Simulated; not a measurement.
# OZr2, PBE: a self-consistent calculation at fixed positions

Program: an electronic-structure code (development build), plane waves with its own PAW datasets. The cell is disordered. It was generated, and needn't be a real material.

## Input

Lengths are in Å, energies in eV and positions fractional. Keys for the starting density, mixing and convergence are left out.

```yaml
crystal:
  lattice:
    - [3.812002, -0.032887, 0.102092]
    - [0.484782, 3.650922, -0.734664]
    - [0.344901, -0.758171, 4.3768]
  atoms:
    - { symbol: O, position: [0.077002, 0.877201, 0.284295] }
    - { symbol: Zr, position: [0.295368, 0.618199, 0.705618] }
    - { symbol: Zr, position: [0.785433, 0.330415, 0.087928] }
kpoints:
  mp_grid: { grid: [5, 5, 4], shift: [0.0, 0.0, 0.0] }
magnetization:
  spin_polarized: false
scf:
  occupations: { method: fermi_dirac }
  lower_state_search: "off"
hamiltonian:
  pseudopotentials: { kind: paw }
  xc: pbe
basis:
  ecutwfc: 420
```

## Result

- Free energy: -8934.3643 eV per cell, -2978.1214 eV per atom (its zero depends on the PAW datasets)
- Energy extrapolated to zero smearing: -8934.3049 eV per cell
- Valence electrons: 30
- k-points at the start of the run: 51
- Spin: not polarised

Electrons near each atom are the smooth valence density's integral over a sphere (radii in Å: O 0.95, Zr 1.40). The spheres may overlap, only waves up to 11 Å⁻¹ are summed, and the values aren't ionic charges.

| Atom | Electrons |
|---|---|
| O 1 | 5.51 |
| Zr 2 | 9.99 |
| Zr 3 | 10.03 |

Long-wave Fourier components of the smooth valence density, as its integral over the cell times exp(-iG·r), in electrons:

| h k l | d, Å | Re | Im |
|---|---|---|---|
| 0 0 1 | 4.126 | 3.52 | -1.37 |
| 1 0 0 | 3.742 | 3.97 | -2.11 |
| 0 1 0 | 3.474 | -4.93 | 1.94 |
| 0 1 -1 | 3.319 | 1.96 | -0.57 |
| 1 0 1 | 3.016 | 7.25 | 0.69 |
| 1 1 0 | 2.782 | 12.6 | 0.33 |
| 1 0 -1 | 2.579 | -4.56 | 10.9 |
| 1 1 -1 | 2.521 | 3.90 | -1.88 |
| 1 -1 1 | 2.446 | -11.4 | -2.16 |
| 1 -1 0 | 2.361 | -4.79 | -0.96 |
| 0 1 1 | 2.280 | -3.49 | -8.66 |
| 0 1 -2 | 2.151 | 1.87 | -9.61 |
| 1 1 1 | 2.139 | -1.52 | -4.36 |
| 0 0 2 | 2.063 | -4.26 | -3.37 |

This state isn't known to be the ground state.
